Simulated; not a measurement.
# Tb3In3Rh3, r2SCAN: a self-consistent calculation at fixed positions

Program: an electronic-structure code (development build), plane waves with its own PAW datasets. The cell is a slab in vacuum. It was generated, and needn't be a real material.

## Input

Lengths are in Å, energies in eV and positions fractional. Keys for the starting density, mixing and convergence are left out.

```yaml
crystal:
  lattice:
    - [7.308915, 0.0, 0.0]
    - [3.68941, 6.30414, 0.0]
    - [0.0, 0.0, 19.00761704]
  atoms:
    - { symbol: Tb, position: [0.583545, 0.410296, 0.44808525] }
    - { symbol: Tb, position: [0.408605, 0.002485, 0.44718915] }
    - { symbol: Tb, position: [0.00021, 0.589277, 0.44743222] }
    - { symbol: In, position: [0.257634, 0.737662, 0.55223733] }
    - { symbol: In, position: [0.742745, 0.999831, 0.54895118] }
    - { symbol: In, position: [0.009595, 0.253907, 0.551311] }
    - { symbol: Rh, position: [7.3e-05, 0.999993, 0.45034718] }
    - { symbol: Rh, position: [0.334937, 0.331734, 0.55281086] }
    - { symbol: Rh, position: [0.664074, 0.673556, 0.54687583] }
kpoints:
  mp_grid: { grid: [3, 3, 1], shift: [0.5, 0.0, 0.0] }
magnetization:
  spin_polarized: false
scf:
  occupations: { method: methfessel_paxton, width: 0.0225 }
hamiltonian:
  pseudopotentials: { kind: paw }
  xc: r2scan
efield:
  axis: 3
  dipole_correction: true
  amplitude: -0.184
basis:
  ecutwfc: 500
```

## Result

- Free energy: -65934.4069 eV per cell, -7326.0452 eV per atom (its zero depends on the PAW datasets)
- Energy extrapolated to zero smearing: -65934.4064 eV per cell
- Valence electrons: 147
- k-points at the start of the run: 5
- Spin: not polarised

Electrons near each atom are the smooth valence density's integral over a sphere (radii in Å: Tb 1.40, In 1.40, Rh 1.40). The spheres may overlap, only waves up to 11 Å⁻¹ are summed, and the values aren't ionic charges.

| Atom | Electrons |
|---|---|
| Tb 1 | 16.80 |
| Tb 2 | 16.81 |
| Tb 3 | 16.80 |
| In 4 | 11.52 |
| In 5 | 11.55 |
| In 6 | 11.52 |
| Rh 7 | 16.26 |
| Rh 8 | 16.20 |
| Rh 9 | 16.20 |

Long-wave Fourier components of the smooth valence density, as the integral over the cell of the density times exp(-iG·r), in electrons:

| h k l | d, Å | Re | Im |
|---|---|---|---|
| 0 0 1 | 19.008 | -137 | -0.74 |
| 0 0 2 | 9.504 | 111 | 1.22 |
| 1 1 0 | 6.338 | -1.96 | 1.27 |
| 0 0 3 | 6.336 | -74.2 | -1.42 |
| 1 0 0 | 6.308 | -1.69 | -1.46 |
| 0 1 0 | 6.304 | -0.50 | -0.08 |
| 1 1 1 | 6.013 | 1.59 | -3.79 |
| 1 1 -1 | 6.013 | 2.11 | 1.61 |
| 1 0 1 | 5.987 | 2.23 | -1.59 |
| 1 0 -1 | 5.987 | 1.01 | 3.84 |
| 0 1 1 | 5.984 | 0.73 | -2.74 |
| 0 1 -1 | 5.984 | 0.18 | 2.64 |
| 1 1 2 | 5.273 | -1.09 | 5.61 |
| 1 1 -2 | 5.273 | -1.96 | -4.42 |

This state isn't known to be the ground state. Spin polarisation was switched off, and a magnetic state may lie much lower.
